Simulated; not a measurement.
# Rh3Sc, r2SCAN with spin-orbit coupling: a self-consistent calculation at fixed positions

Program: an electronic-structure code (development build), plane waves with its own PAW datasets. The cell is a known structure type with other elements put in, at an estimated volume. It was generated, and needn't be a real material.

## Input

Lengths are in Å, energies in eV and positions fractional. Keys for the starting density, mixing and convergence are left out.

```yaml
crystal:
  lattice:
    - [3.875941, 0.0, 0.0]
    - [0.0, 3.875941, 0.0]
    - [0.0, 0.0, 3.875941]
  atoms:
    - { symbol: Rh, position: [0.0, 0.5, 0.5], spin: 1, spin_axis: [0.0, 0.0, 1.0] }
    - { symbol: Rh, position: [0.5, 0.0, 0.5], spin: 1, spin_axis: [0.0, 0.0, 1.0] }
    - { symbol: Rh, position: [0.5, 0.5, 0.0], spin: 1, spin_axis: [0.0, 0.0, 1.0] }
    - { symbol: Sc, position: [0.0, 0.0, 0.0] }
kpoints:
  mp_grid: { grid: [5, 5, 5], shift: [0.5, 0.5, 0.5] }
magnetization:
  noncollinear: true
  spin_orbit: true
scf:
  occupations: { method: fermi_dirac }
hamiltonian:
  pseudopotentials: { kind: paw_fr }
  xc: r2scan
basis:
  ecutwfc: 500
```

## Result

- Free energy: -21367.7901 eV per cell, -5341.9475 eV per atom (its zero depends on the PAW datasets)
- Energy extrapolated to zero smearing: -21367.7397 eV per cell
- Valence electrons: 62
- k-points at the start of the run: 18
- Spin: spinor wavefunctions, with every site's spin moment under 0.01 μB

Electrons near each atom are the smooth valence density's integral over a sphere (radii in Å: Rh 1.40, Sc 1.40). The spheres may overlap, only waves up to 11 Å⁻¹ are summed, and the values aren't ionic charges.

| Atom | Electrons |
|---|---|
| Rh 1 | 16.44 |
| Rh 2 | 16.44 |
| Rh 3 | 16.44 |
| Sc 4 | 9.91 |

Long-wave Fourier components of the smooth valence density, as its integral over the cell times exp(-iG·r), in electrons:

| h k l | d, Å | Re | Im |
|---|---|---|---|
| 0 0 1 | 3.876 | -5.11 | 0.00 |
| 0 1 0 | 3.876 | -5.11 | 0.00 |
| 1 0 0 | 3.876 | -5.11 | 0.00 |
| 0 1 1 | 2.741 | -4.06 | 0.00 |
| 0 1 -1 | 2.741 | -4.06 | 0.00 |
| 1 0 1 | 2.741 | -4.06 | 0.00 |
| 1 0 -1 | 2.741 | -4.06 | 0.00 |
| 1 1 0 | 2.741 | -4.06 | 0.00 |
| 1 -1 0 | 2.741 | -4.06 | 0.00 |
| 1 1 1 | 2.238 | 28.1 | 0.00 |
| 1 1 -1 | 2.238 | 28.1 | 0.00 |
| 1 -1 1 | 2.238 | 28.1 | 0.00 |
| 1 -1 -1 | 2.238 | 28.1 | 0.00 |
| 0 0 2 | 1.938 | 22.9 | 0.00 |

This state isn't known to be the ground state.
